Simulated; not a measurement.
# Cu2O4H4, LDA: a self-consistent calculation at fixed positions

Program: an electronic-structure code (development build), plane waves with its own PAW datasets. The cell is a slab in vacuum. It was generated, and needn't be a real material.

## Input

Lengths are in Å, energies in eV and positions fractional. Keys for the starting density, mixing and convergence are left out.

```yaml
crystal:
  lattice:
    - [5.336643, 0.0, 0.0]
    - [-0.769969, 5.796129, 0.0]
    - [0.0, 0.0, 11.423687]
  atoms:
    - { symbol: Cu, position: [0.64879, 0.722845, 0.024753], spin: 1.0 }
    - { symbol: Cu, position: [0.389243, 0.193641, 0.050608], spin: 1.0 }
    - { symbol: O, position: [0.935934, 0.634572, 0.104768] }
    - { symbol: O, position: [0.217188, 0.048787, 0.186106] }
    - { symbol: O, position: [0.488262, 0.623919, 0.168116] }
    - { symbol: O, position: [0.669924, 0.147587, 0.145601] }
    - { symbol: H, position: [0.021023, 0.527909, 0.058748] }
    - { symbol: H, position: [0.100212, 0.920875, 0.161318] }
    - { symbol: H, position: [0.300196, 0.60676, 0.189922] }
    - { symbol: H, position: [0.864247, 0.181288, 0.126697] }
kpoints:
  mp_grid: { grid: [4, 3, 1], shift: [0.5, 0.0, 0.0] }
magnetization:
  spin_polarized: true
scf:
  occupations: { method: fermi_dirac, width: 0.0116 }
hamiltonian:
  pseudopotentials: { kind: paw }
  xc: lda
basis:
  ecutwfc: 420
```

## Result

- Free energy: -15383.8214 eV per cell, -1538.3821 eV per atom (its zero depends on the PAW datasets)
- Energy extrapolated to zero smearing: -15383.8182 eV per cell
- Valence electrons: 66
- k-points at the start of the run: 6
- Spin: collinear
- Total spin moment of the cell: about 2.0 μB

Electrons near each atom are the smooth valence density's integral over a sphere (radii in Å: Cu 1.40, O 0.95, H 0.66). The spheres may overlap, only waves up to 11 Å⁻¹ are summed, and the values aren't ionic charges. The spin moments are the program's own, from other spheres that don't overlap.

| Atom | Electrons | Spin moment, μB |
|---|---|---|
| Cu 1 | 18.49 | 0.35 |
| Cu 2 | 18.47 | 0.36 |
| O 3 | 5.71 | 0.07 |
| O 4 | 5.66 | 0.13 |
| O 5 | 5.59 | 0.15 |
| O 6 | 5.57 | 0.14 |
| H 7 | 1.04 | 0.00 |
| H 8 | 1.09 | 0.00 |
| H 9 | 0.89 | 0.00 |
| H 10 | 0.85 | 0.00 |

Long-wave Fourier components of the smooth valence density, as its integral over the cell times exp(-iG·r), in electrons:

| h k l | d, Å | Re | Im |
|---|---|---|---|
| 0 0 1 | 11.424 | 51.6 | -30.5 |
| 0 1 0 | 5.796 | 3.74 | 3.09 |
| 0 0 2 | 5.712 | 23.1 | -38.0 |
| 1 0 0 | 5.290 | -23.7 | 3.43 |
| 0 1 1 | 5.169 | 0.39 | 0.11 |
| 0 1 -1 | 5.169 | 2.89 | 6.52 |
| 1 0 1 | 4.800 | -22.7 | 12.8 |
| 1 0 -1 | 4.800 | -18.7 | -2.21 |
| 1 -1 0 | 4.192 | 18.2 | -12.4 |
| 0 1 2 | 4.068 | -3.95 | 1.45 |
| 0 1 -2 | 4.068 | 0.62 | 6.50 |
| 1 -1 1 | 3.935 | 10.3 | -14.0 |
| 1 -1 -1 | 3.935 | 23.0 | -6.50 |
| 1 0 2 | 3.881 | -14.8 | 17.9 |

This state isn't known to be the ground state.
